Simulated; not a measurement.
# O4Zr2, a composed functional: a self-consistent calculation at fixed positions

Program: an electronic-structure code (development build), plane waves with its own PAW datasets. The cell is strained, with displaced atoms. It was generated, and needn't be a real material.

## Input

Lengths are in Å, energies in eV and positions fractional. Keys for the starting density, mixing and convergence are left out.

```yaml
crystal:
  lattice:
    - [3.64445513, -0.00535475, 0.0292636]
    - [-0.00535475, 3.62643151, -0.00373297]
    - [0.04222003, -0.00538574, 5.21676778]
  atoms:
    - { symbol: O, position: [0.00065304, 0.49297818, 0.04200074] }
    - { symbol: O, position: [0.01051455, 0.49816092, 0.5404236] }
    - { symbol: O, position: [0.51335032, 0.99647821, 0.45352412] }
    - { symbol: O, position: [0.50725756, 0.00645751, 0.94899759] }
    - { symbol: Zr, position: [0.0088293, 0.99402788, 0.00730719] }
    - { symbol: Zr, position: [0.48506687, 0.50428998, 0.50943867] }
kpoints:
  mp_grid: { grid: [3, 3, 2], shift: [0, 0, 0] }
magnetization:
  spin_polarized: false
scf:
  occupations: { method: methfessel_paxton, width: 0.0955 }
hamiltonian:
  pseudopotentials: { kind: paw }
  xc: { exchange: pbe, correlation: pbe, exx: { coeff: 0.271 } }
basis:
  ecutwfc: 420
```

## Result

The hybrid ran on the mesh above. Its free energy and density were then corrected to a 5×5×4 mesh, by adding the change that a PBE run showed between the two meshes.

- Free energy: -10643.6563 eV per cell, -1773.9427 eV per atom (its zero depends on the PAW datasets)
- Valence electrons: 48
- k-points at the start of the run: 10
- Spin: not polarised

Electrons near each atom are the smooth valence density's integral over a sphere (radii in Å: O 0.95, Zr 1.40). The spheres may overlap, only waves up to 11 Å⁻¹ are summed, and the values aren't ionic charges.

| Atom | Electrons |
|---|---|
| O 1 | 6.05 |
| O 2 | 6.06 |
| O 3 | 6.02 |
| O 4 | 6.01 |
| Zr 5 | 11.65 |
| Zr 6 | 11.76 |

Long-wave Fourier components of the smooth valence density, as its integral over the cell times exp(-iG·r), in electrons:

| h k l | d, Å | Re | Im |
|---|---|---|---|
| 0 0 1 | 5.216 | -0.06 | 0.22 |
| 1 0 0 | 3.644 | 0.03 | -0.76 |
| 0 1 0 | 3.626 | -0.02 | 0.08 |
| 1 0 1 | 3.010 | 11.9 | -0.46 |
| 0 1 -1 | 2.980 | 11.6 | 0.10 |
| 0 1 1 | 2.975 | 11.7 | -0.81 |
| 1 0 -1 | 2.965 | 11.5 | 1.13 |
| 0 0 2 | 2.608 | 24.5 | -0.43 |
| 1 -1 0 | 2.574 | -6.89 | 1.13 |
| 1 1 0 | 2.567 | -6.85 | 0.91 |
| 1 -1 1 | 2.320 | 0.05 | -1.38 |
| 1 1 1 | 2.312 | -0.10 | -0.62 |
| 1 -1 -1 | 2.297 | -0.01 | -1.34 |
| 1 1 -1 | 2.294 | 0.20 | -0.61 |

This state isn't known to be the ground state.
